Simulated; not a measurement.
# F6FeSn, PBE: a self-consistent calculation at fixed positions

Program: an electronic-structure code (development build), plane waves with its own PAW datasets. The cell is strained, with displaced atoms. It was generated, and needn't be a real material.

## Input

Lengths are in Å, energies in eV and positions fractional. Keys for the starting density, mixing and convergence are left out.

```yaml
crystal:
  lattice:
    - [5.490212, -0.022169, 0.02523]
    - [-2.764305, 4.656158, 0.020117]
    - [-2.729063, 1.593061, 4.770604]
  atoms:
    - { symbol: F, position: [0.424804, 0.981155, 0.261222] }
    - { symbol: F, position: [0.0292, 0.205038, 0.248601] }
    - { symbol: F, position: [0.800388, 0.585983, 0.251707] }
    - { symbol: F, position: [0.581206, 0.027255, 0.743151] }
    - { symbol: F, position: [0.98128, 0.814619, 0.759008] }
    - { symbol: F, position: [0.186974, 0.408687, 0.752706] }
    - { symbol: Fe, position: [0.524637, 0.524103, 0.511319] }
    - { symbol: Sn, position: [0.005438, 0.006936, 0.994932] }
kpoints:
  mp_grid: { grid: [4, 4, 4], shift: [0.5, 0.0, 0.0] }
magnetization:
  spin_polarized: false
scf:
  occupations: { method: fermi_dirac }
  lower_state_search: "off"
hamiltonian:
  pseudopotentials: { kind: paw }
  xc: pbe
basis:
  ecutwfc: 420
```

## Result

- Free energy: -15351.3269 eV per cell, -1918.9159 eV per atom (its zero depends on the PAW datasets)
- Energy extrapolated to zero smearing: -15351.1550 eV per cell
- Valence electrons: 72
- k-points at the start of the run: 32
- Spin: not polarised

Electrons near each atom are the smooth valence density's integral over a sphere (radii in Å: F 0.96, Fe 1.40, Sn 1.40). The spheres may overlap, only waves up to 11 Å⁻¹ are summed, and the values aren't ionic charges.

| Atom | Electrons |
|---|---|
| F 1 | 6.63 |
| F 2 | 6.63 |
| F 3 | 6.64 |
| F 4 | 6.63 |
| F 5 | 6.67 |
| F 6 | 6.69 |
| Fe 7 | 14.51 |
| Sn 8 | 12.46 |

Long-wave Fourier components of the smooth valence density, as its integral over the cell times exp(-iG·r), in electrons:

| h k l | d, Å | Re | Im |
|---|---|---|---|
| 0 0 1 | 4.772 | -3.12 | 1.25 |
| 1 -1 -1 | 4.502 | 3.54 | -1.10 |
| 1 0 0 | 4.494 | 2.98 | 1.67 |
| 0 1 0 | 4.400 | 3.23 | 0.75 |
| 1 -1 0 | 3.956 | 18.9 | 0.21 |
| 0 1 1 | 3.922 | 18.0 | -1.95 |
| 1 0 -1 | 3.907 | 19.2 | -2.33 |
| 1 0 1 | 2.870 | 22.7 | -2.01 |
| 1 -1 -2 | 2.856 | 20.3 | 0.89 |
| 0 1 -1 | 2.816 | 20.7 | -1.97 |
| 2 -1 -1 | 2.745 | 3.64 | -1.43 |
| 1 -2 -1 | 2.707 | 5.10 | 1.56 |
| 1 1 0 | 2.688 | 3.08 | -4.05 |
| 0 1 2 | 2.453 | -8.11 | 3.88 |

This state isn't known to be the ground state.
